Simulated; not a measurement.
# Ir2Cr6, PBE: a self-consistent calculation at fixed positions

Program: an electronic-structure code (development build), plane waves with its own PAW datasets. The cell is strained, with displaced atoms. It was generated, and needn't be a real material.

## Input

Lengths are in Å, energies in eV and positions fractional. Keys for the starting density, mixing and convergence are left out.

```yaml
crystal:
  lattice:
    - [4.702024, 0.021386, 0.005515]
    - [0.021386, 4.707634, 0.014998]
    - [0.005515, 0.014998, 4.696822]
  atoms:
    - { symbol: Ir, position: [0.017074, 0.063495, 0.989374] }
    - { symbol: Ir, position: [0.542998, 0.497676, 0.489079] }
    - { symbol: Cr, position: [0.212358, 0.048768, 0.509142] }
    - { symbol: Cr, position: [0.487117, 0.782782, 0.00501] }
    - { symbol: Cr, position: [0.718757, 0.026908, 0.468021] }
    - { symbol: Cr, position: [0.45854, 0.243758, 0.992797] }
    - { symbol: Cr, position: [0.971406, 0.490479, 0.747845] }
    - { symbol: Cr, position: [0.037656, 0.469839, 0.23022] }
kpoints:
  mp_grid: { grid: [4, 4, 4], shift: [0.5, 0.5, 0.0] }
magnetization:
  spin_polarized: false
scf:
  occupations: { method: fermi_dirac }
  lower_state_search: "off"
hamiltonian:
  pseudopotentials: { kind: paw }
  xc: pbe
basis:
  ecutwfc: 420
```

## Result

- Free energy: -44135.2380 eV per cell, -5516.9047 eV per atom (its zero depends on the PAW datasets)
- Energy extrapolated to zero smearing: -44135.0667 eV per cell
- Valence electrons: 118
- k-points at the start of the run: 32
- Spin: not polarised

Electrons near each atom are the smooth valence density's integral over a sphere (radii in Å: Ir 1.40, Cr 1.40). The spheres may overlap, only waves up to 11 Å⁻¹ are summed, and the values aren't ionic charges.

| Atom | Electrons |
|---|---|
| Ir 1 | 16.60 |
| Ir 2 | 16.29 |
| Cr 3 | 13.92 |
| Cr 4 | 13.73 |
| Cr 5 | 13.89 |
| Cr 6 | 14.20 |
| Cr 7 | 14.04 |
| Cr 8 | 14.12 |

Long-wave Fourier components of the smooth valence density, as its integral over the cell times exp(-iG·r), in electrons:

| h k l | d, Å | Re | Im |
|---|---|---|---|
| 0 1 0 | 4.707 | 1.32 | -14.1 |
| 1 0 0 | 4.702 | 0.79 | -2.38 |
| 0 0 1 | 4.697 | 1.52 | -1.46 |
| 1 1 0 | 3.342 | -4.94 | -10.4 |
| 0 1 1 | 3.336 | 2.62 | -0.10 |
| 1 0 1 | 3.327 | 1.01 | -5.68 |
| 1 0 -1 | 3.319 | 3.47 | -9.75 |
| 0 1 -1 | 3.314 | 3.39 | 0.48 |
| 1 -1 0 | 3.312 | 2.70 | 3.64 |
| 1 1 1 | 2.731 | -0.48 | -2.14 |
| 1 1 -1 | 2.715 | -8.93 | -2.21 |
| 1 -1 -1 | 2.710 | -9.96 | 4.61 |
| 1 -1 1 | 2.703 | 4.06 | 5.08 |
| 0 2 0 | 2.354 | 26.2 | -5.82 |

This state isn't known to be the ground state.
